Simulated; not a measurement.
# Ir4Gd4Si4, PBE: a self-consistent calculation at fixed positions

Program: an electronic-structure code (development build), plane waves with its own PAW datasets. The cell is a known structure type with other elements put in, then strained and with its atoms displaced. It was generated, and needn't be a real material.

## Input

Lengths are in Å, energies in eV and positions fractional. Keys for the starting density, mixing and convergence are left out.

```yaml
crystal:
  lattice:
    - [6.918235, 0.029632, -0.011895]
    - [0.018426, 4.346688, 0.018133]
    - [-0.013303, 0.032612, 7.907792]
  atoms:
    - { symbol: Ir, position: [0.343066, 0.28936, 0.429638] }
    - { symbol: Ir, position: [0.153464, 0.737742, 0.933355] }
    - { symbol: Ir, position: [0.855959, 0.240081, 0.059291] }
    - { symbol: Ir, position: [0.663495, 0.74848, 0.547904] }
    - { symbol: Gd, position: [0.997282, 0.220458, 0.688674] }
    - { symbol: Gd, position: [0.495931, 0.752496, 0.206687] }
    - { symbol: Gd, position: [0.479514, 0.324118, 0.800153] }
    - { symbol: Gd, position: [0.985192, 0.741235, 0.318585] }
    - { symbol: Si, position: [0.184798, 0.277137, 0.125606] }
    - { symbol: Si, position: [0.282645, 0.755652, 0.618177] }
    - { symbol: Si, position: [0.710046, 0.243977, 0.407461] }
    - { symbol: Si, position: [0.766937, 0.705029, 0.932346] }
kpoints:
  mp_grid: { grid: [3, 4, 3], shift: [0.5, 0.0, 0.5] }
magnetization:
  spin_polarized: false
scf:
  occupations: { method: fermi_dirac }
  lower_state_search: "off"
hamiltonian:
  pseudopotentials: { kind: paw }
  xc: pbe
basis:
  ecutwfc: 420
```

## Result

- Free energy: -87594.8099 eV per cell, -7299.5675 eV per atom (its zero depends on the PAW datasets)
- Energy extrapolated to zero smearing: -87593.2012 eV per cell
- Valence electrons: 156
- k-points at the start of the run: 19
- Spin: not polarised

Electrons near each atom are the smooth valence density's integral over a sphere (radii in Å: Ir 1.40, Gd 1.40, Si 1.40). The spheres may overlap, only waves up to 11 Å⁻¹ are summed, and the values aren't ionic charges.

| Atom | Electrons |
|---|---|
| Ir 1 | 15.94 |
| Ir 2 | 15.87 |
| Ir 3 | 16.06 |
| Ir 4 | 15.99 |
| Gd 5 | 15.88 |
| Gd 6 | 15.93 |
| Gd 7 | 15.93 |
| Gd 8 | 15.94 |
| Si 9 | 3.57 |
| Si 10 | 3.43 |
| Si 11 | 3.58 |
| Si 12 | 3.52 |

Long-wave Fourier components of the smooth valence density, as its integral over the cell times exp(-iG·r), in electrons:

| h k l | d, Å | Re | Im |
|---|---|---|---|
| 0 0 1 | 7.908 | -3.60 | -1.87 |
| 1 0 0 | 6.918 | 2.06 | -0.70 |
| 1 0 -1 | 5.216 | 8.48 | -3.29 |
| 1 0 1 | 5.198 | 14.3 | -0.81 |
| 0 1 0 | 4.346 | -8.53 | 2.06 |
| 0 0 2 | 3.954 | -1.26 | 4.51 |
| 0 1 1 | 3.822 | 22.9 | -3.57 |
| 0 1 -1 | 3.796 | -23.7 | 0.82 |
| 1 1 0 | 3.695 | 5.71 | 2.07 |
| 1 -1 0 | 3.666 | 10.9 | 6.21 |
| 2 0 0 | 3.459 | 24.8 | 6.07 |
| 1 0 -2 | 3.438 | -16.3 | 6.57 |
| 1 0 2 | 3.428 | 24.3 | 2.31 |
| 1 1 1 | 3.354 | 28.4 | 6.20 |

This state isn't known to be the ground state.
